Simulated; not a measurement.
# Ge2Mg4Os, r2SCAN: a self-consistent calculation at fixed positions

Program: an electronic-structure code (development build), plane waves with its own PAW datasets. The cell is a crystal's, with a point defect. It was generated, and needn't be a real material.

## Input

Lengths are in Å, energies in eV and positions fractional. Keys for the starting density, mixing and convergence are left out.

```yaml
crystal:
  lattice:
    - [-3.227464, -0.057406, 3.310397]
    - [3.252095, 0.097883, 3.335028]
    - [0.15529, 6.740521, 0.040477]
  atoms:
    - { symbol: Ge, position: [0.977239, 0.024161, 0.986078] }
    - { symbol: Ge, position: [0.474144, 0.489983, 0.49627] }
    - { symbol: Mg, position: [0.000631, 0.530613, 0.26455] }
    - { symbol: Mg, position: [0.497707, 0.031476, 0.734843] }
    - { symbol: Mg, position: [0.992292, 0.505651, 0.746063] }
    - { symbol: Mg, position: [0.505413, 0.998781, 0.242041] }
    - { symbol: Os, position: [0.934763, 0.962542, 0.517442] }
kpoints:
  mp_grid: { grid: [4, 4, 3], shift: [0.5, 0.5, 0.5] }
magnetization:
  spin_polarized: false
scf:
  occupations: { method: fermi_dirac }
  lower_state_search: "off"
hamiltonian:
  pseudopotentials: { kind: paw }
  xc: r2scan
basis:
  ecutwfc: 500
```

## Result

- Free energy: -27708.0117 eV per cell, -3958.2874 eV per atom (its zero depends on the PAW datasets)
- Energy extrapolated to zero smearing: -27707.9534 eV per cell
- Valence electrons: 84
- k-points at the start of the run: 24
- Spin: not polarised

Electrons near each atom are the smooth valence density's integral over a sphere (radii in Å: Ge 1.40, Mg 1.40, Os 1.40). The spheres may overlap, only waves up to 11 Å⁻¹ are summed, and the values aren't ionic charges.

| Atom | Electrons |
|---|---|
| Ge 1 | 12.90 |
| Ge 2 | 12.90 |
| Mg 3 | 8.94 |
| Mg 4 | 9.07 |
| Mg 5 | 9.01 |
| Mg 6 | 8.89 |
| Os 7 | 14.77 |

Long-wave Fourier components of the smooth valence density, as its integral over the cell times exp(-iG·r), in electrons:

| h k l | d, Å | Re | Im |
|---|---|---|---|
| 0 0 1 | 6.734 | -15.7 | 2.40 |
| 0 1 0 | 4.654 | 12.2 | 0.76 |
| 1 0 0 | 4.621 | 11.6 | 5.38 |
| 0 1 1 | 3.906 | 14.2 | -1.57 |
| 1 0 -1 | 3.856 | 11.6 | -3.55 |
| 1 0 1 | 3.766 | 10.1 | 1.25 |
| 0 1 -1 | 3.755 | 8.75 | -5.62 |
| 0 0 2 | 3.367 | 1.06 | -1.12 |
| 1 1 0 | 3.322 | -1.00 | 11.4 |
| 1 -1 0 | 3.237 | 0.57 | 2.46 |
| 1 1 1 | 2.994 | -5.98 | -6.70 |
| 1 -1 -1 | 2.973 | -8.80 | -1.02 |
| 1 1 -1 | 2.966 | -5.57 | -9.33 |
| 1 -1 1 | 2.865 | -7.11 | 2.09 |

This state isn't known to be the ground state.
